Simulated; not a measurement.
# HEu2, r2SCAN: a self-consistent calculation at fixed positions

Program: an electronic-structure code (development build), plane waves with its own PAW datasets. The cell is a known structure type with other elements put in, then strained and with its atoms displaced. It was generated, and needn't be a real material.

## Input

Lengths are in Å, energies in eV and positions fractional. Keys for the starting density, mixing and convergence are left out.

```yaml
crystal:
  lattice:
    - [-0.093312, 3.541523, 0.046548]
    - [3.688196, -0.093312, -0.098835]
    - [1.920838, 1.665991, -4.852805]
  atoms:
    - { symbol: H, position: [0.944085, 0.016406, 0.034585] }
    - { symbol: Eu, position: [0.363349, 0.314118, 0.322078] }
    - { symbol: Eu, position: [0.663568, 0.696313, 0.694774] }
kpoints:
  mp_grid: { grid: [5, 5, 4], shift: [0.5, 0.5, 0.0] }
magnetization:
  spin_polarized: false
scf:
  occupations: { method: fermi_dirac }
  lower_state_search: standard
hamiltonian:
  pseudopotentials: { kind: paw }
  xc: r2scan
basis:
  ecutwfc: 500
```

## Result

- Free energy: -17560.0468 eV per cell, -5853.3489 eV per atom (its zero depends on the PAW datasets)
- Energy extrapolated to zero smearing: -17559.9065 eV per cell
- Valence electrons: 35
- k-points at the start of the run: 51
- Spin: not polarised

Electrons near each atom are the smooth valence density's integral over a sphere (radii in Å: H 0.66, Eu 1.40). The spheres may overlap, only waves up to 11 Å⁻¹ are summed, and the values aren't ionic charges.

| Atom | Electrons |
|---|---|
| H 1 | 0.54 |
| Eu 2 | 14.98 |
| Eu 3 | 14.98 |

Long-wave Fourier components of the smooth valence density, as its integral over the cell times exp(-iG·r), in electrons:

| h k l | d, Å | Re | Im |
|---|---|---|---|
| 0 0 1 | 4.821 | -9.52 | 0.36 |
| 0 1 1 | 3.499 | -14.9 | 1.10 |
| 0 1 0 | 3.381 | -6.88 | 0.16 |
| 1 0 0 | 3.346 | -11.6 | 1.31 |
| 1 0 1 | 3.296 | -9.88 | 1.59 |
| 1 -1 0 | 2.618 | 16.6 | -0.56 |
| 1 1 1 | 2.488 | 15.9 | -2.62 |
| 0 1 2 | 2.485 | 14.9 | -2.31 |
| 0 0 2 | 2.410 | -10.0 | 0.86 |
| 1 0 -1 | 2.407 | 15.3 | -0.17 |
| 0 1 -1 | 2.361 | 15.5 | 0.36 |
| 1 -1 -1 | 2.354 | -1.50 | 0.34 |
| 1 0 2 | 2.352 | 15.0 | -2.84 |
| 1 -1 1 | 2.250 | -7.92 | 1.00 |

This state isn't known to be the ground state.
